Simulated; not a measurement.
# GdO2Rb, r2SCAN0: a self-consistent calculation at fixed positions

Program: an electronic-structure code (development build), plane waves with its own PAW datasets. The cell is strained, with displaced atoms. It was generated, and needn't be a real material.

## Input

Lengths are in Å, energies in eV and positions fractional. Keys for the starting density, mixing and convergence are left out.

```yaml
crystal:
  lattice:
    - [3.554162, 0.024989, -0.050821]
    - [-1.75544, 3.142296, -0.018742]
    - [-1.863355, 0.945318, 6.471535]
  atoms:
    - { symbol: Gd, position: [0.48889, 0.49331, 0.49818], spin: 7.0 }
    - { symbol: O, position: [0.188288, 0.747984, 0.652904], spin: 0.0 }
    - { symbol: O, position: [0.76845, 0.218247, 0.324813], spin: 0.0 }
    - { symbol: Rb, position: [0.998988, 0.002872, 0.003116], spin: 0.0 }
kpoints:
  mp_grid: { grid: [4, 4, 2], shift: [0, 0, 0] }
magnetization:
  spin_polarized: true
scf:
  occupations: { method: cold, width: 0.0251 }
hamiltonian:
  pseudopotentials: { kind: paw }
  xc: r2scan0
basis:
  ecutwfc: 500
```

## Result

The hybrid ran on the mesh above. Its free energy and density were then corrected to a 6×6×3 mesh, by adding the change that an r2SCAN run showed between the two meshes.

- Free energy: -13764.3114 eV per cell, -3441.0779 eV per atom (its zero depends on the PAW datasets)
- Valence electrons: 39
- k-points at the start of the run: 20
- Spin: collinear
- Total spin moment of the cell: about 7.0 μB

Electrons near each atom are the smooth valence density's integral over a sphere (radii in Å: Gd 1.40, O 0.95, Rb 1.40). The spheres may overlap, only waves up to 11 Å⁻¹ are summed, and the values aren't ionic charges. The spin moments are the program's own, from other spheres that don't overlap.

| Atom | Electrons | Spin moment, μB |
|---|---|---|
| Gd 1 | 15.79 | 6.87 |
| O 2 | 5.74 | -0.03 |
| O 3 | 5.72 | -0.03 |
| Rb 4 | 7.50 | 0.00 |

Long-wave Fourier components of the smooth valence density, as its integral over the cell times exp(-iG·r), in electrons:

| h k l | d, Å | Re | Im |
|---|---|---|---|
| 0 0 1 | 6.457 | -14.2 | -0.76 |
| 0 0 2 | 3.228 | 11.0 | -0.56 |
| 0 1 0 | 3.127 | -5.45 | -0.44 |
| 1 0 0 | 3.055 | -3.91 | -0.39 |
| 1 -1 -1 | 3.045 | -4.43 | -0.06 |
| 1 0 -1 | 2.998 | 5.64 | 0.12 |
| 0 1 1 | 2.974 | 6.22 | -1.06 |
| 1 -1 0 | 2.924 | 5.63 | 0.13 |
| 0 1 -1 | 2.677 | 19.9 | 0.55 |
| 1 -1 -2 | 2.611 | 18.8 | -0.43 |
| 1 0 1 | 2.574 | 18.1 | 1.90 |
| 1 0 -2 | 2.474 | 0.18 | -0.30 |
| 0 1 2 | 2.413 | 0.69 | 0.85 |
| 1 -1 1 | 2.397 | 0.36 | 0.28 |

This state isn't known to be the ground state.
